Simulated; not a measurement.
# La3N3Be2S2, r2SCAN: a self-consistent calculation at fixed positions

Program: an electronic-structure code (development build), plane waves with its own PAW datasets. The cell is a stack of two films. It was generated, and needn't be a real material.

## Input

Lengths are in Å, energies in eV and positions fractional. Keys for the starting density, mixing and convergence are left out.

```yaml
crystal:
  lattice:
    - [3.59572, 0.058308, -0.01034]
    - [1.747364, -3.029784, 4.0e-06]
    - [-0.046055, -0.026611, 15.672742]
  atoms:
    - { symbol: La, position: [0.731292, 0.97961, 0.063409] }
    - { symbol: La, position: [0.063486, 0.33663, 0.264733] }
    - { symbol: La, position: [0.341479, 0.712075, 0.476495] }
    - { symbol: "N", position: [0.316849, 0.688016, 0.164533] }
    - { symbol: "N", position: [0.710926, 0.991295, 0.371277] }
    - { symbol: "N", position: [0.098847, 0.343718, 0.580009] }
    - { symbol: Be, position: [0.41331, 0.303457, 0.692941] }
    - { symbol: Be, position: [0.686588, 0.643292, 0.865457] }
    - { symbol: S, position: [0.755067, 0.619615, 0.74449] }
    - { symbol: S, position: [0.118678, 0.882753, 0.899831] }
kpoints:
  mp_grid: { grid: [6, 6, 2], shift: [0.5, 0.0, 0.0] }
magnetization:
  spin_polarized: false
scf:
  occupations: { method: fermi_dirac }
  lower_state_search: "off"
hamiltonian:
  pseudopotentials: { kind: paw }
  xc: r2scan
basis:
  ecutwfc: 500
```

## Result

- Free energy: -21955.8331 eV per cell, -2195.5833 eV per atom (its zero depends on the PAW datasets)
- Energy extrapolated to zero smearing: -21955.7253 eV per cell
- Valence electrons: 64
- k-points at the start of the run: 36
- Spin: not polarised

Electrons near each atom are the smooth valence density's integral over a sphere (radii in Å: La 1.40, N 1.02, Be 1.31, S 1.32). The spheres may overlap, only waves up to 11 Å⁻¹ are summed, and the values aren't ionic charges.

| Atom | Electrons |
|---|---|
| La 1 | 8.34 |
| La 2 | 8.31 |
| La 3 | 8.27 |
| N 4 | 4.81 |
| N 5 | 4.76 |
| N 6 | 4.60 |
| Be 7 | 1.81 |
| Be 8 | 2.72 |
| S 9 | 5.59 |
| S 10 | 5.58 |

Long-wave Fourier components of the smooth valence density, as its integral over the cell times exp(-iG·r), in electrons:

| h k l | d, Å | Re | Im |
|---|---|---|---|
| 0 0 1 | 15.672 | -1.87 | -9.08 |
| 0 0 2 | 7.836 | 1.09 | -0.46 |
| 0 0 3 | 5.224 | -4.32 | -1.74 |
| 0 0 4 | 3.918 | 1.76 | -2.07 |
| 1 0 0 | 3.144 | 3.24 | -1.82 |
| 0 0 5 | 3.135 | -4.16 | -0.05 |
| 1 0 -1 | 3.087 | 2.12 | 3.38 |
| 1 0 1 | 3.079 | -1.17 | 4.63 |
| 0 1 0 | 3.058 | 0.79 | 5.43 |
| 1 1 0 | 3.055 | -0.74 | 0.24 |
| 0 1 1 | 3.003 | 3.69 | 0.01 |
| 1 1 -1 | 3.001 | -0.59 | 4.68 |
| 0 1 -1 | 2.999 | 6.01 | 5.64 |
| 1 1 1 | 2.997 | 6.91 | 1.98 |

This state isn't known to be the ground state.
